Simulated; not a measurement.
# Co2Os5BaPr, PBE: a self-consistent calculation at fixed positions

Program: an electronic-structure code (development build), plane waves with its own PAW datasets. The cell is a crystal's, with a point defect. It was generated, and needn't be a real material.

## Input

Lengths are in Å, energies in eV and positions fractional. Keys for the starting density, mixing and convergence are left out.

```yaml
crystal:
  lattice:
    - [4.388913, -0.019642, -0.015013]
    - [-0.019642, 4.268082, 0.038855]
    - [-0.029316, 0.075873, 8.61304]
  atoms:
    - { symbol: Co, position: [0.532905, 0.485749, 0.245536] }
    - { symbol: Co, position: [0.52035, 0.467492, 0.750711] }
    - { symbol: Os, position: [0.458586, 0.000822, 0.206621] }
    - { symbol: Os, position: [0.016264, 0.48009, 0.219999] }
    - { symbol: Os, position: [0.501299, 0.987985, 0.770568] }
    - { symbol: Ba, position: [0.975144, 0.008996, 0.001521] }
    - { symbol: Pr, position: [0.032107, 0.970061, 0.496308] }
    - { symbol: Os, position: [0.48438, 0.518597, 0.988489] }
    - { symbol: Os, position: [0.497016, 0.512307, 0.492193] }
kpoints:
  mp_grid: { grid: [4, 4, 2], shift: [0.5, 0.0, 0.0] }
magnetization:
  spin_polarized: false
scf:
  occupations: { method: fermi_dirac }
  lower_state_search: "off"
hamiltonian:
  pseudopotentials: { kind: paw }
  xc: pbe
basis:
  ecutwfc: 420
```

## Result

- Free energy: -80045.5722 eV per cell, -8893.9525 eV per atom (its zero depends on the PAW datasets)
- Energy extrapolated to zero smearing: -80045.2968 eV per cell
- Valence electrons: 137
- k-points at the start of the run: 16
- Spin: not polarised

Electrons near each atom are the smooth valence density's integral over a sphere (radii in Å: Co 1.39, Os 1.40, Ba 1.40, Pr 1.40). The spheres may overlap, only waves up to 11 Å⁻¹ are summed, and the values aren't ionic charges.

| Atom | Electrons |
|---|---|
| Co 1 | 19.05 |
| Co 2 | 18.40 |
| Os 3 | 15.22 |
| Os 4 | 15.15 |
| Os 5 | 15.21 |
| Ba 6 | 7.85 |
| Pr 7 | 10.50 |
| Os 8 | 15.33 |
| Os 9 | 15.04 |

Long-wave Fourier components of the smooth valence density, as its integral over the cell times exp(-iG·r), in electrons:

| h k l | d, Å | Re | Im |
|---|---|---|---|
| 0 0 1 | 8.612 | 6.33 | -14.1 |
| 1 0 0 | 4.389 | -50.5 | -1.65 |
| 0 0 2 | 4.306 | -24.1 | -5.05 |
| 0 1 0 | 4.267 | -26.5 | -1.32 |
| 1 0 -1 | 3.921 | -2.06 | 13.0 |
| 1 0 1 | 3.900 | -7.89 | -11.8 |
| 0 1 1 | 3.851 | -0.99 | 9.41 |
| 0 1 -1 | 3.797 | 0.38 | -12.3 |
| 1 0 -2 | 3.084 | 25.2 | -0.51 |
| 1 -1 0 | 3.073 | 24.0 | -6.03 |
| 1 0 2 | 3.063 | 22.5 | -5.62 |
| 0 1 2 | 3.058 | 6.70 | 6.37 |
| 1 1 0 | 3.046 | 25.4 | -4.17 |
| 0 1 -2 | 3.004 | 8.61 | 7.28 |

This state isn't known to be the ground state.
